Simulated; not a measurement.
# Tl2Ca2Ge2, a composed functional: a self-consistent calculation at fixed positions

Program: an electronic-structure code (development build), plane waves with its own PAW datasets. The cell is a known structure type with other elements put in, at an estimated volume. It was generated, and needn't be a real material.

## Input

Lengths are in Å, energies in eV and positions fractional. Keys for the starting density, mixing and convergence are left out.

```yaml
crystal:
  lattice:
    - [4.689713, 0.0, 0.0]
    - [-2.344857, 4.061412, 0.0]
    - [0.0, 0.0, 7.037914]
  atoms:
    - { symbol: Tl, position: [0.3333, 0.6667, 0.25] }
    - { symbol: Tl, position: [0.6666, 0.3333, 0.75] }
    - { symbol: Ca, position: [0.0, 0.0, 0.0] }
    - { symbol: Ca, position: [0.0, 0.0, 0.5] }
    - { symbol: Ge, position: [0.3333, 0.6667, 0.75] }
    - { symbol: Ge, position: [0.6666, 0.3333, 0.25] }
kpoints:
  mp_grid: { grid: [5, 5, 3], shift: [0.0, 0.0, 0.0] }
magnetization:
  spin_polarized: false
scf:
  occupations: { method: fermi_dirac, width: 0.0149 }
  lower_state_search: "off"
hamiltonian:
  pseudopotentials: { kind: paw }
  xc: { exchange: pbe, correlation: lyp }
basis:
  ecutwfc: 420
```

## Result

- Free energy: -35084.1454 eV per cell, -5847.3576 eV per atom (its zero depends on the PAW datasets)
- Energy extrapolated to zero smearing: -35084.1429 eV per cell
- Valence electrons: 74
- k-points at the start of the run: 18
- Spin: not polarised

Electrons near each atom are the smooth valence density's integral over a sphere (radii in Å: Tl 1.40, Ca 1.40, Ge 1.40). The spheres may overlap, only waves up to 11 Å⁻¹ are summed, and the values aren't ionic charges.

| Atom | Electrons |
|---|---|
| Tl 1 | 11.54 |
| Tl 2 | 11.54 |
| Ca 3 | 8.57 |
| Ca 4 | 8.57 |
| Ge 5 | 12.99 |
| Ge 6 | 12.99 |

Long-wave Fourier components of the smooth valence density, as its integral over the cell times exp(-iG·r), in electrons:

| h k l | d, Å | Re | Im |
|---|---|---|---|
| 0 1 0 | 4.061 | -6.39 | 0.00 |
| 1 0 0 | 4.061 | -6.40 | -0.01 |
| 1 -1 0 | 4.061 | -6.40 | -0.01 |
| 0 0 2 | 3.519 | -24.5 | 0.00 |
| 0 1 1 | 3.518 | -4.36 | 0.00 |
| 0 1 -1 | 3.518 | 4.36 | 0.00 |
| 1 -1 1 | 3.518 | -4.36 | 0.00 |
| 1 -1 -1 | 3.518 | 4.36 | 0.00 |
| 1 0 1 | 3.518 | 4.36 | 0.00 |
| 1 0 -1 | 3.518 | -4.36 | 0.00 |
| 0 1 2 | 2.659 | 25.0 | 0.00 |
| 0 1 -2 | 2.659 | 25.0 | 0.00 |
| 1 0 2 | 2.659 | 25.0 | 0.00 |
| 1 0 -2 | 2.659 | 25.0 | 0.00 |

This state isn't known to be the ground state.
